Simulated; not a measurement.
# PrAu, PBE: a self-consistent calculation at fixed positions

Program: an electronic-structure code (development build), plane waves with its own PAW datasets. The cell is a known structure type with other elements put in, at an estimated volume. It was generated, and needn't be a real material.

## Input

Lengths are in Å, energies in eV and positions fractional. Keys for the starting density, mixing and convergence are left out.

```yaml
crystal:
  lattice:
    - [3.778908, 0.0, 0.0]
    - [0.0, 3.778908, 0.0]
    - [0.0, 0.0, 3.778908]
  atoms:
    - { symbol: Pr, position: [0.5, 0.5, 0.5] }
    - { symbol: Au, position: [0.0, 0.0, 0.0] }
kpoints:
  mp_grid: { grid: [5, 5, 5], shift: [0.0, 0.0, 0.0] }
magnetization:
  spin_polarized: false
scf:
  occupations: { method: fermi_dirac, width: 0.0373 }
  lower_state_search: "off"
hamiltonian:
  pseudopotentials: { kind: paw }
  xc: pbe
basis:
  ecutwfc: 420
```

## Result

- Free energy: -20084.4806 eV per cell, -10042.2403 eV per atom (its zero depends on the PAW datasets)
- Energy extrapolated to zero smearing: -20084.4244 eV per cell
- Valence electrons: 32
- k-points at the start of the run: 10
- Spin: not polarised

Electrons near each atom are the smooth valence density's integral over a sphere (radii in Å: Pr 1.40, Au 1.40). The spheres may overlap, only waves up to 11 Å⁻¹ are summed, and the values aren't ionic charges.

| Atom | Electrons |
|---|---|
| Pr 1 | 10.35 |
| Au 2 | 17.81 |

Long-wave Fourier components of the smooth valence density, as its integral over the cell times exp(-iG·r), in electrons:

| h k l | d, Å | Re | Im |
|---|---|---|---|
| 0 0 1 | 3.779 | 6.59 | 0.00 |
| 0 1 0 | 3.779 | 6.59 | 0.00 |
| 1 0 0 | 3.779 | 6.59 | 0.00 |
| 0 1 1 | 2.672 | 15.1 | 0.00 |
| 0 1 -1 | 2.672 | 15.1 | 0.00 |
| 1 0 1 | 2.672 | 15.1 | 0.00 |
| 1 0 -1 | 2.672 | 15.1 | 0.00 |
| 1 1 0 | 2.672 | 15.1 | 0.00 |
| 1 -1 0 | 2.672 | 15.1 | 0.00 |
| 1 1 1 | 2.182 | 4.78 | 0.00 |
| 1 1 -1 | 2.182 | 4.78 | 0.00 |
| 1 -1 1 | 2.182 | 4.78 | 0.00 |
| 1 -1 -1 | 2.182 | 4.78 | 0.00 |
| 0 0 2 | 1.889 | 8.34 | 0.00 |

This state isn't known to be the ground state.
